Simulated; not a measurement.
# RhCu2, a composed functional: a self-consistent calculation at fixed positions

Program: an electronic-structure code (development build), plane waves with its own PAW datasets. The cell is a known structure type with other elements put in, then strained and with its atoms displaced. It was generated, and needn't be a real material.

## Input

Lengths are in Å, energies in eV and positions fractional. Keys for the starting density, mixing and convergence are left out.

```yaml
crystal:
  lattice:
    - [0.034614, 2.927869, 0.118421]
    - [3.047419, 0.034614, 0.027987]
    - [1.495485, 1.288588, -4.392789]
  atoms:
    - { symbol: Rh, position: [0.056294, 0.965499, 0.000374] }
    - { symbol: Cu, position: [0.278284, 0.328842, 0.297933] }
    - { symbol: Cu, position: [0.62572, 0.642535, 0.655435] }
kpoints:
  mp_grid: { grid: [6, 6, 4], shift: [0.0, 0.5, 0.0] }
magnetization:
  spin_polarized: false
scf:
  occupations: { method: fermi_dirac }
  lower_state_search: "off"
hamiltonian:
  pseudopotentials: { kind: paw }
  xc: { exchange: { slater: 0.5, rpbe: 0.5 }, correlation: pbe }
basis:
  ecutwfc: 420
```

## Result

- Free energy: -19472.4124 eV per cell, -6490.8041 eV per atom (its zero depends on the PAW datasets)
- Energy extrapolated to zero smearing: -19472.3512 eV per cell
- Valence electrons: 55
- k-points at the start of the run: 72
- Spin: not polarised

Electrons near each atom are the smooth valence density's integral over a sphere (radii in Å: Rh 1.40, Cu 1.40). The spheres may overlap, only waves up to 11 Å⁻¹ are summed, and the values aren't ionic charges.

| Atom | Electrons |
|---|---|
| Rh 1 | 16.40 |
| Cu 2 | 19.02 |
| Cu 3 | 18.65 |

Long-wave Fourier components of the smooth valence density, as its integral over the cell times exp(-iG·r), in electrons:

| h k l | d, Å | Re | Im |
|---|---|---|---|
| 0 0 1 | 4.454 | -0.63 | -2.13 |
| 0 1 0 | 2.898 | -5.62 | 0.82 |
| 0 1 1 | 2.867 | -4.14 | -1.23 |
| 1 0 0 | 2.845 | -2.93 | -7.43 |
| 1 0 1 | 2.708 | -5.86 | -10.6 |
| 0 0 2 | 2.227 | -6.99 | -4.52 |
| 1 0 -1 | 2.174 | 30.8 | 1.16 |
| 0 1 -1 | 2.146 | 30.8 | 0.26 |
| 1 1 1 | 2.131 | 27.6 | 11.1 |
| 0 1 2 | 2.107 | 28.8 | 10.3 |
| 1 -1 0 | 2.085 | 28.7 | 1.07 |
| 1 0 2 | 2.000 | 24.6 | 10.1 |
| 1 1 0 | 1.980 | -3.58 | -5.06 |
| 1 -1 -1 | 1.923 | -6.25 | -4.13 |

This state isn't known to be the ground state.
